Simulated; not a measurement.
# Au2Cs2S2, a composed functional: a self-consistent calculation at fixed positions

Program: an electronic-structure code (development build), plane waves with its own PAW datasets. The cell is a known structure type with other elements put in, then strained and with its atoms displaced. It was generated, and needn't be a real material.

## Input

Lengths are in Å, energies in eV and positions fractional. Keys for the starting density, mixing and convergence are left out.

```yaml
crystal:
  lattice:
    - [3.252095, 3.992551, 0.027077]
    - [3.260574, -3.999453, 0.001805]
    - [-0.028719, -0.020455, -6.420321]
  atoms:
    - { symbol: Au, position: [0.98764, 0.98101, 0.98371] }
    - { symbol: Au, position: [0.013504, 0.002828, 0.524625] }
    - { symbol: Cs, position: [0.358479, 0.628748, 0.739784] }
    - { symbol: Cs, position: [0.647878, 0.392572, 0.242013] }
    - { symbol: S, position: [0.800473, 0.193375, 0.748467] }
    - { symbol: S, position: [0.213631, 0.806147, 0.243325] }
kpoints:
  mp_grid: { grid: [4, 4, 3], shift: [0.0, 0.0, 0.0] }
magnetization:
  spin_polarized: false
scf:
  occupations: { method: gaussian, width: 0.0245 }
  lower_state_search: "off"
hamiltonian:
  pseudopotentials: { kind: paw }
  xc: { exchange: r2scan, correlation: pbe }
basis:
  ecutwfc: 500
```

## Result

- Free energy: -39510.4763 eV per cell, -6585.0794 eV per atom (its zero depends on the PAW datasets)
- Energy extrapolated to zero smearing: -39510.4763 eV per cell
- Valence electrons: 68
- k-points at the start of the run: 26
- Spin: not polarised

Electrons near each atom are the smooth valence density's integral over a sphere (radii in Å: Au 1.40, Cs 1.40, S 1.32). The spheres may overlap, only waves up to 11 Å⁻¹ are summed, and the values aren't ionic charges.

| Atom | Electrons |
|---|---|
| Au 1 | 18.12 |
| Au 2 | 18.09 |
| Cs 3 | 6.75 |
| Cs 4 | 6.73 |
| S 5 | 5.81 |
| S 6 | 5.51 |

Long-wave Fourier components of the smooth valence density, as the integral over the cell of the density times exp(-iG·r), in electrons:

| h k l | d, Å | Re | Im |
|---|---|---|---|
| 0 0 1 | 6.420 | 0.19 | 4.31 |
| 0 1 0 | 5.054 | 26.2 | 2.21 |
| 1 0 0 | 5.043 | 26.9 | -0.10 |
| 1 -1 0 | 3.996 | 21.4 | -1.30 |
| 1 0 -1 | 3.987 | 0.20 | -1.31 |
| 0 1 -1 | 3.977 | -0.78 | -2.30 |
| 0 1 1 | 3.966 | 0.90 | 5.85 |
| 1 0 1 | 3.945 | 0.15 | 6.34 |
| 1 -1 -1 | 3.402 | 11.0 | -3.34 |
| 1 -1 1 | 3.383 | -10.8 | 2.94 |
| 1 1 0 | 3.256 | 37.4 | 0.34 |
| 0 0 2 | 3.210 | 11.2 | -2.35 |
| 1 1 -1 | 2.915 | 1.30 | 0.29 |
| 1 1 1 | 2.894 | -1.39 | 6.26 |

This state isn't known to be the ground state.
